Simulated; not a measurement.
# Nb5Pd4P4, r2SCAN: a self-consistent calculation at fixed positions

Program: an electronic-structure code (development build), plane waves with its own PAW datasets. The cell is strained, with displaced atoms. It was generated, and needn't be a real material.

## Input

Lengths are in Å, energies in eV and positions fractional. Keys for the starting density, mixing and convergence are left out.

```yaml
crystal:
  lattice:
    - [0.016802, -0.002995, 3.666853]
    - [5.162657, -5.091816, 1.861474]
    - [5.272622, 5.218583, -1.813866]
  atoms:
    - { symbol: Nb, position: [0.977457, 0.015072, 0.985904] }
    - { symbol: Nb, position: [0.362914, 0.948054, 0.682758] }
    - { symbol: Nb, position: [0.318206, 0.311166, 0.942291] }
    - { symbol: Nb, position: [0.636701, 0.052333, 0.298293] }
    - { symbol: Nb, position: [0.73226, 0.711935, 0.037933] }
    - { symbol: Pd, position: [0.11295, 0.304568, 0.521499] }
    - { symbol: Pd, position: [0.402283, 0.478267, 0.308575] }
    - { symbol: Pd, position: [0.860102, 0.711943, 0.467385] }
    - { symbol: Pd, position: [0.628384, 0.514588, 0.709016] }
    - { symbol: P, position: [0.259908, 0.804979, 0.313421] }
    - { symbol: P, position: [0.059324, 0.697585, 0.802547] }
    - { symbol: P, position: [0.757044, 0.177199, 0.6979] }
    - { symbol: P, position: [0.939537, 0.276238, 0.198675] }
kpoints:
  mp_grid: { grid: [5, 3, 3], shift: [0.5, 0.0, 0.0] }
magnetization:
  spin_polarized: false
scf:
  occupations: { method: fermi_dirac }
  lower_state_search: "off"
hamiltonian:
  pseudopotentials: { kind: paw }
  xc: r2scan
basis:
  ecutwfc: 500
```

## Result

- Free energy: -53806.7280 eV per cell, -4138.9791 eV per atom (its zero depends on the PAW datasets)
- Energy extrapolated to zero smearing: -53806.6385 eV per cell
- Valence electrons: 157
- k-points at the start of the run: 23
- Spin: not polarised

Electrons near each atom are the smooth valence density's integral over a sphere (radii in Å: Nb 1.40, Pd 1.40, P 1.39). The spheres may overlap, only waves up to 11 Å⁻¹ are summed, and the values aren't ionic charges.

| Atom | Electrons |
|---|---|
| Nb 1 | 11.69 |
| Nb 2 | 11.43 |
| Nb 3 | 11.30 |
| Nb 4 | 11.44 |
| Nb 5 | 11.39 |
| Pd 6 | 17.66 |
| Pd 7 | 17.60 |
| Pd 8 | 17.81 |
| Pd 9 | 17.70 |
| P 10 | 5.34 |
| P 11 | 5.21 |
| P 12 | 5.26 |
| P 13 | 5.17 |

Long-wave Fourier components of the smooth valence density, as its integral over the cell times exp(-iG·r), in electrons:

| h k l | d, Å | Re | Im |
|---|---|---|---|
| 0 0 1 | 7.423 | -18.0 | 1.41 |
| 0 1 0 | 7.243 | -15.1 | -0.84 |
| 0 1 1 | 5.216 | 15.0 | -1.66 |
| 0 1 -1 | 5.152 | 13.1 | 0.29 |
| 0 0 2 | 3.711 | 5.30 | 6.22 |
| 0 2 0 | 3.622 | 4.08 | 2.67 |
| 1 1 0 | 3.469 | -11.2 | 1.43 |
| 1 1 -1 | 3.457 | -11.4 | 4.13 |
| 1 0 0 | 3.453 | -3.71 | 5.27 |
| 1 0 -1 | 3.449 | -2.61 | 0.73 |
| 0 1 2 | 3.320 | 5.70 | -2.32 |
| 0 1 -2 | 3.287 | 6.28 | 4.73 |
| 0 2 1 | 3.271 | 1.44 | -1.17 |
| 0 2 -1 | 3.239 | 7.58 | -5.68 |

This state isn't known to be the ground state.
